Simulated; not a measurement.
# CaAu, a composed functional: a self-consistent calculation at fixed positions

Program: an electronic-structure code (development build), plane waves with its own PAW datasets. The cell is a crystal's, with a point defect. It was generated, and needn't be a real material.

## Input

Lengths are in Å, energies in eV and positions fractional. Keys for the starting density, mixing and convergence are left out.

```yaml
crystal:
  lattice:
    - [0.003867, 3.45978, 3.462771]
    - [3.470825, 0.002534, 3.464104]
    - [3.470844, 3.461132, 0.002515]
  atoms:
    - { symbol: Ca, position: [0.003577, 0.98448, 0.015485] }
    - { symbol: Au, position: [0.194388, 0.288091, 0.259473] }
kpoints:
  mp_grid: { grid: [5, 5, 5], shift: [0.0, 0.0, 0.0] }
magnetization:
  spin_polarized: false
scf:
  occupations: { method: fermi_dirac }
  lower_state_search: "off"
hamiltonian:
  pseudopotentials: { kind: paw }
  xc: { exchange: slater, correlation: lda }
basis:
  ecutwfc: 420
```

## Result

- Free energy: -14637.5456 eV per cell, -7318.7728 eV per atom (its zero depends on the PAW datasets)
- Energy extrapolated to zero smearing: -14637.5093 eV per cell
- Valence electrons: 29
- k-points at the start of the run: 63
- Spin: not polarised

Electrons near each atom are the smooth valence density's integral over a sphere (radii in Å: Ca 1.40, Au 1.40). The spheres may overlap, only waves up to 11 Å⁻¹ are summed, and the values aren't ionic charges.

| Atom | Electrons |
|---|---|
| Ca 1 | 8.37 |
| Au 2 | 17.79 |

Long-wave Fourier components of the smooth valence density, as its integral over the cell times exp(-iG·r), in electrons:

| h k l | d, Å | Re | Im |
|---|---|---|---|
| 1 1 1 | 4.003 | 6.00 | 14.2 |
| 0 0 1 | 3.999 | 5.85 | -15.0 |
| 0 1 0 | 3.999 | 3.25 | -13.3 |
| 1 0 0 | 3.997 | 11.7 | -13.7 |
| 0 1 1 | 3.469 | -6.35 | 3.88 |
| 1 1 0 | 3.462 | -6.86 | -0.97 |
| 1 0 1 | 3.459 | -6.41 | -4.51 |
| 1 2 1 | 2.452 | 13.9 | -1.43 |
| 1 1 2 | 2.451 | 14.1 | -0.64 |
| 1 0 -1 | 2.449 | 13.3 | 4.11 |
| 1 -1 0 | 2.448 | 12.5 | 4.69 |
| 2 1 1 | 2.447 | 13.4 | 3.47 |
| 0 1 -1 | 2.447 | 13.8 | -0.80 |
| 1 2 2 | 2.092 | 1.94 | -7.39 |

This state isn't known to be the ground state.
